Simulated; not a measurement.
# O12Ti4Co4, PBE: a self-consistent calculation at fixed positions

Program: an electronic-structure code (development build), plane waves with its own PAW datasets. The cell is disordered. It was generated, and needn't be a real material.

## Input

Lengths are in Å, energies in eV and positions fractional. Keys for the starting density, mixing and convergence are left out.

```yaml
crystal:
  lattice:
    - [6.169342, 0.299352, -1.342506]
    - [1.965491, 6.209428, 0.58203]
    - [-0.994386, 0.727067, 6.496681]
  atoms:
    - { symbol: O, position: [0.154226, 0.456396, 0.865831] }
    - { symbol: O, position: [0.620046, 0.642854, 0.321913] }
    - { symbol: O, position: [0.206019, 0.102823, 0.898472] }
    - { symbol: O, position: [0.057637, 0.470919, 0.087729] }
    - { symbol: O, position: [0.417433, 0.215567, 0.041915] }
    - { symbol: O, position: [0.559817, 0.934128, 0.664159] }
    - { symbol: O, position: [0.809137, 0.317213, 0.341218] }
    - { symbol: O, position: [0.78856, 0.748179, 0.551166] }
    - { symbol: O, position: [0.941775, 0.194087, 0.130498] }
    - { symbol: O, position: [0.100123, 0.622745, 0.606027] }
    - { symbol: O, position: [0.444644, 0.920863, 0.151674] }
    - { symbol: O, position: [0.446426, 0.86162, 0.417653] }
    - { symbol: Ti, position: [0.760054, 0.931129, 0.040596] }
    - { symbol: Ti, position: [0.221167, 0.291581, 0.499775] }
    - { symbol: Ti, position: [0.801824, 0.378261, 0.682412] }
    - { symbol: Ti, position: [0.571425, 0.56651, 0.972029] }
    - { symbol: Co, position: [0.622999, 0.108683, 0.402829] }
    - { symbol: Co, position: [0.259824, 0.65836, 0.270713] }
    - { symbol: Co, position: [0.080721, 0.830135, 0.838941] }
    - { symbol: Co, position: [0.06911, 0.945957, 0.448506] }
kpoints:
  mp_grid: { grid: [4, 3, 3], shift: [0.0, 0.0, 0.5] }
magnetization:
  spin_polarized: false
scf:
  occupations: { method: fermi_dirac }
  lower_state_search: "off"
hamiltonian:
  pseudopotentials: { kind: paw }
  xc: pbe
basis:
  ecutwfc: 420
```

## Result

- Free energy: -37273.4540 eV per cell, -1863.6727 eV per atom (its zero depends on the PAW datasets)
- Energy extrapolated to zero smearing: -37273.0528 eV per cell
- Valence electrons: 188
- k-points at the start of the run: 19
- Spin: not polarised

Electrons near each atom are the smooth valence density's integral over a sphere (radii in Å: O 0.95, Ti 1.40, Co 1.39). The spheres may overlap, only waves up to 11 Å⁻¹ are summed, and the values aren't ionic charges.

| Atom | Electrons |
|---|---|
| O 1 | 5.44 |
| O 2 | 5.51 |
| O 3 | 5.45 |
| O 4 | 5.40 |
| O 5 | 5.46 |
| O 6 | 5.49 |
| O 7 | 5.49 |
| O 8 | 5.45 |
| O 9 | 5.43 |
| O 10 | 5.49 |
| O 11 | 5.48 |
| O 12 | 5.49 |
| Ti 13 | 10.53 |
| Ti 14 | 10.45 |
| Ti 15 | 10.49 |
| Ti 16 | 10.44 |
| Co 17 | 16.50 |
| Co 18 | 16.42 |
| Co 19 | 16.39 |
| Co 20 | 16.49 |

Long-wave Fourier components of the smooth valence density, as the integral over the cell of the density times exp(-iG·r), in electrons:

| h k l | d, Å | Re | Im |
|---|---|---|---|
| 0 1 0 | 5.928 | 16.2 | 14.7 |
| 0 0 1 | 5.925 | -13.1 | -15.6 |
| 1 0 0 | 5.426 | 10.6 | -7.76 |
| 1 0 -1 | 5.263 | 0.07 | -22.9 |
| 1 1 0 | 5.161 | 11.7 | 10.1 |
| 0 1 1 | 4.978 | -12.9 | -0.84 |
| 1 1 -1 | 4.216 | -2.70 | 6.74 |
| 1 -1 -1 | 3.705 | -11.7 | -9.25 |
| 0 1 -1 | 3.688 | -10.2 | 8.54 |
| 1 1 1 | 3.632 | 0.32 | -10.7 |
| 1 -1 0 | 3.384 | -15.0 | 1.91 |
| 1 0 1 | 3.356 | -1.58 | 14.1 |
| 1 0 -2 | 3.241 | -15.4 | 5.67 |
| 1 2 0 | 3.194 | -6.59 | 33.3 |

This state isn't known to be the ground state. Spin polarisation was switched off, and a magnetic state may lie much lower.
